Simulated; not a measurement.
# Ni4Ru4, RPBE: a self-consistent calculation at fixed positions

Program: an electronic-structure code (development build), plane waves with its own PAW datasets. The cell is a known structure type with other elements put in, at an estimated volume. It was generated, and needn't be a real material.

## Input

Lengths are in Å, energies in eV and positions fractional. Keys for the starting density, mixing and convergence are left out.

```yaml
crystal:
  lattice:
    - [4.941762, 0.0, 0.0]
    - [0.0, 3.195951, 0.0]
    - [0.0, 0.0, 5.233379]
  atoms:
    - { symbol: Ni, position: [0.0053, 0.25, 0.1942] }
    - { symbol: Ni, position: [0.4947, 0.75, 0.6942] }
    - { symbol: Ni, position: [0.5053, 0.25, 0.3058] }
    - { symbol: Ni, position: [0.9947, 0.75, 0.8058] }
    - { symbol: Ru, position: [0.1949, 0.25, 0.5915] }
    - { symbol: Ru, position: [0.3051, 0.75, 0.0915] }
    - { symbol: Ru, position: [0.6949, 0.25, 0.9085] }
    - { symbol: Ru, position: [0.8051, 0.75, 0.4085] }
kpoints:
  mp_grid: { grid: [4, 6, 4], shift: [0.0, 0.0, 0.5] }
magnetization:
  spin_polarized: false
scf:
  occupations: { method: fermi_dirac }
  lower_state_search: "off"
hamiltonian:
  pseudopotentials: { kind: paw }
  xc: rpbe
basis:
  ecutwfc: 420
```

## Result

- Free energy: -46908.7413 eV per cell, -5863.5927 eV per atom (its zero depends on the PAW datasets)
- Energy extrapolated to zero smearing: -46908.5902 eV per cell
- Valence electrons: 136
- k-points at the start of the run: 24
- Spin: not polarised

Electrons near each atom are the smooth valence density's integral over a sphere (radii in Å: Ni 1.38, Ru 1.40). The spheres may overlap, only waves up to 11 Å⁻¹ are summed, and the values aren't ionic charges.

| Atom | Electrons |
|---|---|
| Ni 1 | 19.52 |
| Ni 2 | 19.52 |
| Ni 3 | 19.52 |
| Ni 4 | 19.52 |
| Ru 5 | 16.12 |
| Ru 6 | 16.12 |
| Ru 7 | 16.12 |
| Ru 8 | 16.12 |

Long-wave Fourier components of the smooth valence density, as its integral over the cell times exp(-iG·r), in electrons:

| h k l | d, Å | Re | Im |
|---|---|---|---|
| 1 0 1 | 3.593 | 7.46 | 0.00 |
| 1 0 -1 | 3.593 | 7.46 | 0.00 |
| 0 1 1 | 2.728 | -29.5 | 0.00 |
| 0 1 -1 | 2.728 | 29.5 | 0.00 |
| 0 0 2 | 2.617 | -24.9 | 0.00 |
| 2 0 0 | 2.471 | 24.6 | 0.00 |
| 1 1 1 | 2.388 | 23.3 | 0.00 |
| 1 1 -1 | 2.388 | 23.3 | 0.00 |
| 1 -1 1 | 2.388 | -23.3 | 0.00 |
| 1 -1 -1 | 2.388 | -23.3 | 0.00 |
| 1 0 2 | 2.312 | -25.8 | 0.00 |
| 1 0 -2 | 2.312 | 25.8 | 0.00 |
| 2 0 1 | 2.234 | 6.74 | 0.00 |
| 2 0 -1 | 2.234 | -6.74 | 0.00 |

This state isn't known to be the ground state.
